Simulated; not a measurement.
# Si2CaTl2, a composed functional: a self-consistent calculation at fixed positions

Program: an electronic-structure code (development build), plane waves with its own PAW datasets. The cell is a known structure type with other elements put in, at an estimated volume. It was generated, and needn't be a real material.

## Input

Lengths are in Å, energies in eV and positions fractional. Keys for the starting density, mixing and convergence are left out.

```yaml
crystal:
  lattice:
    - [0.0, 4.471961, 0.0]
    - [4.471961, 0.0, 0.0]
    - [2.23598, 2.23598, -5.534605]
  atoms:
    - { symbol: Si, position: [0.384, 0.384, 0.232] }
    - { symbol: Si, position: [0.616, 0.616, 0.768] }
    - { symbol: Ca, position: [0.0, 0.0, 0.0] }
    - { symbol: Tl, position: [0.75, 0.25, 0.5] }
    - { symbol: Tl, position: [0.25, 0.75, 0.5] }
kpoints:
  mp_grid: { grid: [4, 4, 3], shift: [0.0, 0.0, 0.0] }
magnetization:
  spin_polarized: false
scf:
  occupations: { method: tetrahedron }
  lower_state_search: "off"
hamiltonian:
  pseudopotentials: { kind: paw }
  xc: { exchange: { b88: 0.38, rpbe: 0.62 }, correlation: pbe }
basis:
  ecutwfc: 420
```

## Result

- Free energy: -26036.4406 eV per cell, -5207.2881 eV per atom (its zero depends on the PAW datasets)
- Valence electrons: 44
- k-points at the start of the run: 17
- Spin: not polarised

Electrons near each atom are the smooth valence density's integral over a sphere (radii in Å: Si 1.40, Ca 1.40, Tl 1.40). The spheres may overlap, only waves up to 11 Å⁻¹ are summed, and the values aren't ionic charges.

| Atom | Electrons |
|---|---|
| Si 1 | 3.32 |
| Si 2 | 3.32 |
| Ca 3 | 8.36 |
| Tl 4 | 11.55 |
| Tl 5 | 11.55 |

Long-wave Fourier components of the smooth valence density, as its integral over the cell times exp(-iG·r), in electrons:

| h k l | d, Å | Re | Im |
|---|---|---|---|
| 0 0 1 | 5.535 | -12.4 | 0.00 |
| 0 1 1 | 4.146 | 3.82 | 0.00 |
| 1 0 1 | 4.146 | 3.82 | 0.00 |
| 0 1 0 | 4.146 | 3.84 | 0.00 |
| 1 0 0 | 4.146 | 3.84 | 0.00 |
| 1 1 1 | 3.162 | -6.41 | 0.00 |
| 1 -1 0 | 3.162 | -6.38 | 0.00 |
| 0 1 -1 | 2.846 | 6.37 | 0.00 |
| 1 0 -1 | 2.846 | 6.37 | 0.00 |
| 0 1 2 | 2.846 | 6.36 | 0.00 |
| 1 0 2 | 2.846 | 6.36 | 0.00 |
| 0 0 2 | 2.767 | 16.2 | 0.00 |
| 1 1 0 | 2.746 | 17.8 | 0.00 |
| 1 1 2 | 2.746 | 17.8 | 0.00 |

This state isn't known to be the ground state.
